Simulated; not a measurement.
# Ba2O4Cl2Sb2Br, a composed functional: a self-consistent calculation at fixed positions

Program: an electronic-structure code (development build), plane waves with its own PAW datasets. The cell is a crystal's, with a point defect. It was generated, and needn't be a real material.

## Input

Lengths are in Å, energies in eV and positions fractional. Keys for the starting density, mixing and convergence are left out.

```yaml
crystal:
  lattice:
    - [5.965468, -0.04256, -0.010393]
    - [3.029278, -6.413003, 0.012697]
    - [0.009798, 0.015425, -5.584718]
  atoms:
    - { symbol: Ba, position: [0.871419, 0.230595, 0.738298] }
    - { symbol: Ba, position: [0.125874, 0.756131, 0.222499] }
    - { symbol: O, position: [0.321275, 0.958724, 0.994986] }
    - { symbol: O, position: [0.706084, 0.036063, 0.515571] }
    - { symbol: O, position: [0.707716, 0.960423, 0.97759] }
    - { symbol: O, position: [0.276264, 0.985296, 0.573462] }
    - { symbol: Cl, position: [0.260631, 0.490588, 0.73083] }
    - { symbol: Cl, position: [0.799286, 0.493347, 0.212337] }
    - { symbol: Sb, position: [0.53521, 0.882732, 0.759073] }
    - { symbol: Sb, position: [0.423695, 0.193798, 0.273101] }
    - { symbol: Br, position: [0.763063, 0.190464, 0.280043] }
kpoints:
  mp_grid: { grid: [4, 3, 3], shift: [0.5, 0.0, 0.0] }
magnetization:
  spin_polarized: false
scf:
  occupations: { method: gaussian, width: 0.0233 }
  lower_state_search: "off"
hamiltonian:
  pseudopotentials: { kind: paw }
  xc: { exchange: { rpbe: 0.46, pbe: 0.54 }, correlation: lyp }
basis:
  ecutwfc: 420
```

## Result

- Free energy: -32087.8954 eV per cell, -2917.0814 eV per atom (its zero depends on the PAW datasets)
- Energy extrapolated to zero smearing: -32087.8943 eV per cell
- Valence electrons: 95
- k-points at the start of the run: 18
- Spin: not polarised

Electrons near each atom are the smooth valence density's integral over a sphere (radii in Å: Ba 1.40, O 0.95, Cl 1.28, Sb 1.40, Br 1.40). The spheres may overlap, only waves up to 11 Å⁻¹ are summed, and the values aren't ionic charges.

| Atom | Electrons |
|---|---|
| Ba 1 | 7.55 |
| Ba 2 | 7.40 |
| O 3 | 5.88 |
| O 4 | 5.87 |
| O 5 | 5.81 |
| O 6 | 5.88 |
| Cl 7 | 6.23 |
| Cl 8 | 6.36 |
| Sb 9 | 14.79 |
| Sb 10 | 13.54 |
| Br 11 | 7.45 |

Long-wave Fourier components of the smooth valence density, as its integral over the cell times exp(-iG·r), in electrons:

| h k l | d, Å | Re | Im |
|---|---|---|---|
| 0 1 0 | 6.391 | 27.4 | -7.04 |
| 0 0 1 | 5.585 | -0.11 | -0.72 |
| 1 1 0 | 5.436 | -10.1 | 3.59 |
| 1 0 0 | 5.376 | -17.7 | 2.34 |
| 0 1 -1 | 4.217 | 10.5 | 0.58 |
| 0 1 1 | 4.194 | -11.5 | 14.1 |
| 1 1 1 | 3.897 | 9.05 | -7.54 |
| 1 1 -1 | 3.893 | -14.9 | 0.77 |
| 1 0 1 | 3.884 | -0.19 | -3.04 |
| 1 0 -1 | 3.862 | 0.27 | 4.59 |
| 1 2 0 | 3.491 | -2.81 | -5.36 |
| 1 -1 0 | 3.444 | -20.7 | 1.02 |
| 0 2 0 | 3.196 | 8.48 | 4.63 |
| 2 1 0 | 2.982 | 13.9 | 0.44 |

This state isn't known to be the ground state.
